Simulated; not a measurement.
# Ni3Al, PBE: a self-consistent calculation at fixed positions

Program: an electronic-structure code (development build), plane waves with its own PAW datasets. The cell is a known structure type with other elements put in, then strained and with its atoms displaced. It was generated, and needn't be a real material.

## Input

Lengths are in Å, energies in eV and positions fractional. Keys for the starting density, mixing and convergence are left out.

```yaml
crystal:
  lattice:
    - [0.001382, 3.607191, 0.015947]
    - [3.59912, 0.001382, 0.004745]
    - [1.795412, 1.788023, -3.719864]
  atoms:
    - { symbol: Ni, position: [0.48711, 0.462954, 0.011851] }
    - { symbol: Al, position: [0.000797, 0.982336, 0.021128] }
    - { symbol: Ni, position: [0.760547, 0.278344, 0.501525] }
    - { symbol: Ni, position: [0.273683, 0.720832, 0.513044] }
kpoints:
  mp_grid: { grid: [6, 6, 5], shift: [0.0, 0.0, 0.0] }
magnetization:
  spin_polarized: false
scf:
  occupations: { method: fermi_dirac }
  lower_state_search: "off"
hamiltonian:
  pseudopotentials: { kind: paw }
  xc: pbe
basis:
  ecutwfc: 420
```

## Result

- Free energy: -18058.0404 eV per cell, -4514.5101 eV per atom (its zero depends on the PAW datasets)
- Energy extrapolated to zero smearing: -18057.9631 eV per cell
- Valence electrons: 57
- k-points at the start of the run: 92
- Spin: not polarised

Electrons near each atom are the smooth valence density's integral over a sphere (radii in Å: Ni 1.38, Al 1.40). The spheres may overlap, only waves up to 11 Å⁻¹ are summed, and the values aren't ionic charges.

| Atom | Electrons |
|---|---|
| Ni 1 | 17.80 |
| Al 2 | 2.46 |
| Ni 3 | 17.79 |
| Ni 4 | 17.79 |

Long-wave Fourier components of the smooth valence density, as its integral over the cell times exp(-iG·r), in electrons:

| h k l | d, Å | Re | Im |
|---|---|---|---|
| 0 0 1 | 3.730 | -13.9 | 0.10 |
| 1 0 0 | 3.259 | -14.6 | -1.03 |
| 0 1 0 | 3.245 | -18.1 | -3.21 |
| 0 1 1 | 3.238 | -9.16 | -2.44 |
| 1 0 1 | 3.236 | -11.3 | -0.54 |
| 1 1 1 | 2.549 | -12.2 | 6.69 |
| 1 -1 0 | 2.547 | -11.6 | 0.76 |
| 1 1 0 | 2.112 | 31.8 | 1.10 |
| 1 -1 -1 | 2.108 | 32.1 | -2.22 |
| 1 -1 1 | 2.099 | 31.2 | -5.67 |
| 1 1 2 | 2.096 | 31.8 | -2.43 |
| 1 0 -1 | 2.056 | -10.6 | -1.68 |
| 0 1 -1 | 2.048 | -5.71 | -3.05 |
| 0 1 2 | 2.043 | -13.0 | -0.70 |

This state isn't known to be the ground state.
